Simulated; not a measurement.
# SnVFe2, PBE: a self-consistent calculation at fixed positions

Program: an electronic-structure code (development build), plane waves with its own PAW datasets. The cell is a slab in vacuum. It was generated, and needn't be a real material.

## Input

Lengths are in Å, energies in eV and positions fractional. Keys for the starting density, mixing and convergence are left out.

```yaml
crystal:
  lattice:
    - [5.61834, 0.0, 0.0]
    - [-0.292073, -4.238685, 0.0]
    - [0.0, 0.0, 13.95144]
  atoms:
    - { symbol: Sn, position: [0.240626, 0.253392, 0.078915] }
    - { symbol: V, position: [0.747432, 0.255882, 0.0777] }
    - { symbol: Fe, position: [0.495059, 0.747566, 0.075925] }
    - { symbol: Fe, position: [0.998225, 0.742206, 0.074137] }
kpoints:
  mp_grid: { grid: [3, 4, 1], shift: [0.0, 0.5, 0.0] }
magnetization:
  spin_polarized: false
scf:
  occupations: { method: fermi_dirac }
  lower_state_search: "off"
hamiltonian:
  pseudopotentials: { kind: paw }
  xc: pbe
basis:
  ecutwfc: 420
```

## Result

- Free energy: -17891.1138 eV per cell, -4472.7785 eV per atom (its zero depends on the PAW datasets)
- Energy extrapolated to zero smearing: -17890.9386 eV per cell
- Valence electrons: 59
- k-points at the start of the run: 6
- Spin: not polarised

Electrons near each atom are the smooth valence density's integral over a sphere (radii in Å: Sn 1.40, V 1.40, Fe 1.40). The spheres may overlap, only waves up to 11 Å⁻¹ are summed, and the values aren't ionic charges.

| Atom | Electrons |
|---|---|
| Sn 1 | 12.50 |
| V 2 | 11.96 |
| Fe 3 | 15.51 |
| Fe 4 | 15.55 |

Long-wave Fourier components of the smooth valence density, as the integral over the cell of the density times exp(-iG·r), in electrons:

| h k l | d, Å | Re | Im |
|---|---|---|---|
| 0 0 1 | 13.951 | 51.1 | -26.7 |
| 0 0 2 | 6.976 | 30.9 | -44.2 |
| 1 0 0 | 5.605 | 0.52 | -0.78 |
| 1 0 1 | 5.201 | 0.10 | -0.69 |
| 1 0 -1 | 5.201 | 0.93 | -0.48 |
| 0 0 3 | 4.651 | 6.30 | -48.4 |
| 1 0 2 | 4.369 | -0.02 | -0.37 |
| 1 0 -2 | 4.369 | 1.01 | 0.06 |
| 0 1 0 | 4.239 | -1.48 | 6.42 |
| 0 1 1 | 4.056 | 1.28 | 6.56 |
| 0 1 -1 | 4.056 | -3.85 | 5.23 |
| 0 1 2 | 3.622 | 3.94 | 5.48 |
| 0 1 -2 | 3.622 | -5.53 | 3.23 |
| 1 0 3 | 3.579 | 0.18 | -0.16 |

This state isn't known to be the ground state. Spin polarisation was switched off, and a magnetic state may lie much lower.
